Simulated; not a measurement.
# Cl2Ag5S4P, a composed functional: a self-consistent calculation at fixed positions

Program: an electronic-structure code (development build), plane waves with its own PAW datasets. The cell is a slab in vacuum. It was generated, and needn't be a real material.

## Input

Lengths are in Å, energies in eV and positions fractional. Keys for the starting density, mixing and convergence are left out.

```yaml
crystal:
  lattice:
    - [6.253579, 0.0, 0.0]
    - [2.913561, -5.451993, 0.0]
    - [0.0, 0.0, 22.43708488]
  atoms:
    - { symbol: Cl, position: [0.65281, 0.265627, 0.62116291] }
    - { symbol: Cl, position: [0.330742, 0.927021, 0.62060214] }
    - { symbol: Ag, position: [0.379349, 0.679818, 0.38218976] }
    - { symbol: Ag, position: [0.615335, 0.048747, 0.53013983] }
    - { symbol: Ag, position: [0.374272, 0.665478, 0.52972506] }
    - { symbol: Ag, position: [0.622697, 0.067318, 0.38081472] }
    - { symbol: S, position: [0.292847, 0.107355, 0.45501273] }
    - { symbol: S, position: [0.705006, 0.400961, 0.45432521] }
    - { symbol: Ag, position: [0.99323, 0.379236, 0.62097908] }
    - { symbol: S, position: [0.001899, 0.649501, 0.37883709] }
    - { symbol: S, position: [0.000314, 0.639609, 0.53294036] }
    - { symbol: P, position: [0.999302, 0.44638, 0.45530473] }
kpoints:
  mp_grid: { grid: [3, 4, 1], shift: [0.0, 0.0, 0.0] }
magnetization:
  spin_polarized: false
scf:
  occupations: { method: gaussian, width: 0.0121 }
  lower_state_search: "off"
hamiltonian:
  pseudopotentials: { kind: paw }
  xc:
    exchange: { pbe: { weight: 1.0, kappa: 0.468, mu: 0.1291 } }
    correlation: pbe
efield:
  axis: 3
  dipole_correction: true
basis:
  ecutwfc: 420
```

## Result

- Free energy: -43948.8229 eV per cell, -3662.4019 eV per atom (its zero depends on the PAW datasets)
- Energy extrapolated to zero smearing: -43948.8229 eV per cell
- Valence electrons: 138
- k-points at the start of the run: 7
- Spin: not polarised

Electrons near each atom are the smooth valence density's integral over a sphere (radii in Å: Cl 1.28, Ag 1.40, S 1.32, P 1.39). The spheres may overlap, only waves up to 11 Å⁻¹ are summed, and the values aren't ionic charges.

| Atom | Electrons |
|---|---|
| Cl 1 | 6.16 |
| Cl 2 | 6.15 |
| Ag 3 | 17.94 |
| Ag 4 | 17.97 |
| Ag 5 | 18.00 |
| Ag 6 | 17.90 |
| S 7 | 5.44 |
| S 8 | 5.50 |
| Ag 9 | 17.89 |
| S 10 | 5.37 |
| S 11 | 5.43 |
| P 12 | 5.48 |

Long-wave Fourier components of the smooth valence density, as its integral over the cell times exp(-iG·r), in electrons:

| h k l | d, Å | Re | Im |
|---|---|---|---|
| 0 0 1 | 22.437 | -115 | -3.41 |
| 0 0 2 | 11.219 | 57.6 | 3.26 |
| 0 0 3 | 7.479 | 1.13 | 2.08 |
| 0 0 4 | 5.609 | -32.8 | -11.4 |
| 1 0 0 | 5.515 | -27.2 | -0.33 |
| 0 1 0 | 5.452 | -1.11 | 3.48 |
| 1 0 1 | 5.356 | 24.6 | 16.6 |
| 1 0 -1 | 5.356 | 24.6 | -15.6 |
| 1 1 0 | 5.332 | 1.07 | 5.28 |
| 0 1 1 | 5.298 | 14.0 | -11.1 |
| 0 1 -1 | 5.298 | -13.2 | 2.42 |
| 1 1 1 | 5.188 | 13.1 | -12.9 |
| 1 1 -1 | 5.188 | -15.8 | 1.44 |
| 1 0 2 | 4.950 | -18.1 | -22.5 |

This state isn't known to be the ground state.
